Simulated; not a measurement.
# TeRb2Cl6, a composed functional: a self-consistent calculation at fixed positions

Program: an electronic-structure code (development build), plane waves with its own PAW datasets. The cell is a known structure type with other elements put in, then strained and with its atoms displaced. It was generated, and needn't be a real material.

## Input

Lengths are in Å, energies in eV and positions fractional. Keys for the starting density, mixing and convergence are left out.

```yaml
crystal:
  lattice:
    - [0.01107, 7.249411, -0.006557]
    - [7.276164, 0.01107, -0.031851]
    - [3.666139, 3.634877, -5.171919]
  atoms:
    - { symbol: Te, position: [0.987442, 0.006199, 0.996398] }
    - { symbol: Rb, position: [0.246587, 0.734013, 0.494408] }
    - { symbol: Rb, position: [0.754913, 0.263639, 0.489833] }
    - { symbol: Cl, position: [0.239741, 0.241635, 0.51845] }
    - { symbol: Cl, position: [0.74768, 0.770053, 0.487012] }
    - { symbol: Cl, position: [0.259628, 0.253974, 0.992454] }
    - { symbol: Cl, position: [0.258242, 0.74703, 0.99926] }
    - { symbol: Cl, position: [0.758996, 0.743474, 0.005427] }
    - { symbol: Cl, position: [0.758438, 0.249805, 0.998254] }
kpoints:
  mp_grid: { grid: [3, 3, 4], shift: [0.5, 0.5, 0.0] }
magnetization:
  spin_polarized: false
scf:
  occupations: { method: fermi_dirac, width: 0.0237 }
  lower_state_search: "off"
hamiltonian:
  pseudopotentials: { kind: paw }
  xc: { exchange: slater, correlation: lyp }
basis:
  ecutwfc: 420
```

## Result

- Free energy: -19194.3435 eV per cell, -2132.7048 eV per atom (its zero depends on the PAW datasets)
- Energy extrapolated to zero smearing: -19194.3435 eV per cell
- Valence electrons: 76
- k-points at the start of the run: 19
- Spin: not polarised

Electrons near each atom are the smooth valence density's integral over a sphere (radii in Å: Te 1.40, Rb 1.40, Cl 1.28). The spheres may overlap, only waves up to 11 Å⁻¹ are summed, and the values aren't ionic charges.

| Atom | Electrons |
|---|---|
| Te 1 | 13.92 |
| Rb 2 | 7.40 |
| Rb 3 | 7.40 |
| Cl 4 | 6.14 |
| Cl 5 | 6.12 |
| Cl 6 | 6.09 |
| Cl 7 | 6.09 |
| Cl 8 | 6.13 |
| Cl 9 | 6.14 |

Long-wave Fourier components of the smooth valence density, as the integral over the cell of the density times exp(-iG·r), in electrons:

| h k l | d, Å | Re | Im |
|---|---|---|---|
| 0 1 1 | 5.968 | 14.6 | -0.14 |
| 1 0 1 | 5.934 | 14.4 | 1.15 |
| 1 0 0 | 5.924 | 13.9 | 0.91 |
| 0 1 0 | 5.919 | 12.6 | -0.50 |
| 0 0 1 | 5.153 | 10.8 | -0.01 |
| 1 1 1 | 5.143 | 10.7 | 0.05 |
| 1 -1 0 | 5.128 | 10.5 | 2.46 |
| 1 1 2 | 3.654 | 12.0 | 2.31 |
| 1 -1 -1 | 3.643 | 12.0 | -0.46 |
| 0 2 1 | 3.638 | 11.7 | -1.17 |
| 1 1 0 | 3.627 | 12.0 | 0.50 |
| 1 -1 1 | 3.626 | 12.0 | 1.31 |
| 2 0 1 | 3.625 | 11.9 | 4.66 |
| 0 1 2 | 3.117 | 8.48 | 0.09 |

This state isn't known to be the ground state.
